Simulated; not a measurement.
# Sr2ZnC2, r2SCAN: a self-consistent calculation at fixed positions

Program: an electronic-structure code (development build), plane waves with its own PAW datasets. The cell is a known structure type with other elements put in, then strained and with its atoms displaced. It was generated, and needn't be a real material.

## Input

Lengths are in Å, energies in eV and positions fractional. Keys for the starting density, mixing and convergence are left out.

```yaml
crystal:
  lattice:
    - [-0.052512, 3.640836, -0.036908]
    - [3.752272, -0.052512, 0.03636]
    - [1.788908, 1.856054, -6.425475]
  atoms:
    - { symbol: Sr, position: [0.379739, 0.360276, 0.310575] }
    - { symbol: Sr, position: [0.631132, 0.636029, 0.719401] }
    - { symbol: Zn, position: [0.018668, 0.990594, 0.00495] }
    - { symbol: C, position: [0.100785, 0.136689, 0.717094] }
    - { symbol: C, position: [0.822478, 0.838353, 0.301157] }
kpoints:
  mp_grid: { grid: [5, 5, 3], shift: [0.0, 0.5, 0.5] }
magnetization:
  spin_polarized: false
scf:
  occupations: { method: fermi_dirac, width: 0.0189 }
  lower_state_search: "off"
hamiltonian:
  pseudopotentials: { kind: paw }
  xc: r2scan
basis:
  ecutwfc: 500
```

## Result

- Free energy: -10935.5274 eV per cell, -2187.1055 eV per atom (its zero depends on the PAW datasets)
- Energy extrapolated to zero smearing: -10935.5262 eV per cell
- Valence electrons: 40
- k-points at the start of the run: 38
- Spin: not polarised

Electrons near each atom are the smooth valence density's integral over a sphere (radii in Å: Sr 1.40, Zn 1.40, C 1.06). The spheres may overlap, only waves up to 11 Å⁻¹ are summed, and the values aren't ionic charges.

| Atom | Electrons |
|---|---|
| Sr 1 | 8.27 |
| Sr 2 | 8.25 |
| Zn 3 | 11.98 |
| C 4 | 3.67 |
| C 5 | 3.64 |

Long-wave Fourier components of the smooth valence density, as its integral over the cell times exp(-iG·r), in electrons:

| h k l | d, Å | Re | Im |
|---|---|---|---|
| 0 0 1 | 6.423 | 4.36 | 0.21 |
| 0 1 0 | 3.619 | 5.37 | 0.72 |
| 0 1 1 | 3.582 | 6.71 | 0.86 |
| 1 0 1 | 3.519 | 7.00 | -0.06 |
| 1 0 0 | 3.484 | 4.89 | 0.06 |
| 0 0 2 | 3.212 | -4.30 | 1.59 |
| 0 1 -1 | 2.848 | 11.9 | 1.00 |
| 1 0 2 | 2.800 | 12.0 | -3.83 |
| 0 1 2 | 2.796 | 12.1 | -1.31 |
| 1 0 -1 | 2.747 | 11.6 | -1.42 |
| 1 -1 0 | 2.649 | 19.6 | -1.03 |
| 1 1 1 | 2.576 | 18.8 | -0.44 |
| 1 -1 1 | 2.473 | 3.52 | -1.31 |
| 1 -1 -1 | 2.426 | 5.06 | -1.34 |

This state isn't known to be the ground state.
